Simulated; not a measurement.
# Ge, PBE: a self-consistent calculation at fixed positions

Program: an electronic-structure code (development build), plane waves with its own PAW datasets. The system is an isolated atom, molecule or cluster in a periodic box.

## Input

Lengths are in Å, energies in eV and positions fractional. Keys for the starting density, mixing and convergence are left out.

```yaml
crystal:
  lattice:
    - [9.385526, 0.0, 0.0]
    - [0.0, 10.384154, 0.0]
    - [0.0, 0.0, 8.545728]
  atoms:
    - { symbol: Ge, position: [0.652649, 0.025814, 0.134368] }
kpoints:
  mp_grid: { grid: [1, 1, 1], shift: [0.0, 0.0, 0.0] }
magnetization:
  spin_polarized: false
scf:
  occupations: { method: fermi_dirac }
  lower_state_search: "off"
hamiltonian:
  pseudopotentials: { kind: paw }
  xc: pbe
basis:
  ecutwfc: 420
```

## Result

- Free energy: -4290.8455 eV per cell, -4290.8455 eV per atom (its zero depends on the PAW datasets)
- Energy extrapolated to zero smearing: -4290.6546 eV per cell
- Valence electrons: 14
- k-points at the start of the run: 1
- Spin: not polarised

Electrons near each atom are the smooth valence density's integral over a sphere (radii in Å: Ge 1.40). The spheres may overlap, only waves up to 11 Å⁻¹ are summed, and the values aren't ionic charges.

| Atom | Electrons |
|---|---|
| Ge 1 | 12.31 |

Long-wave Fourier components of the smooth valence density, as its integral over the cell times exp(-iG·r), in electrons:

| h k l | d, Å | Re | Im |
|---|---|---|---|
| 0 1 0 | 10.384 | 13.2 | -2.16 |
| 1 0 0 | 9.386 | -7.62 | 10.9 |
| 0 0 1 | 8.546 | 8.73 | -9.82 |
| 1 1 0 | 6.963 | -5.54 | 11.5 |
| 1 -1 0 | 6.963 | -8.91 | 9.12 |
| 0 1 1 | 6.599 | 6.75 | -10.7 |
| 0 1 -1 | 6.599 | 9.80 | 7.96 |
| 1 0 1 | 6.319 | 2.89 | 12.2 |
| 1 0 -1 | 6.319 | -12.4 | 1.44 |
| 1 1 1 | 5.398 | 4.64 | 11.2 |
| 1 1 -1 | 5.398 | -11.6 | 3.30 |
| 1 -1 1 | 5.398 | 0.85 | 12.0 |
| 1 -1 -1 | 5.398 | -12.1 | -0.57 |
| 0 2 0 | 5.192 | 11.3 | -3.81 |

This state isn't known to be the ground state.
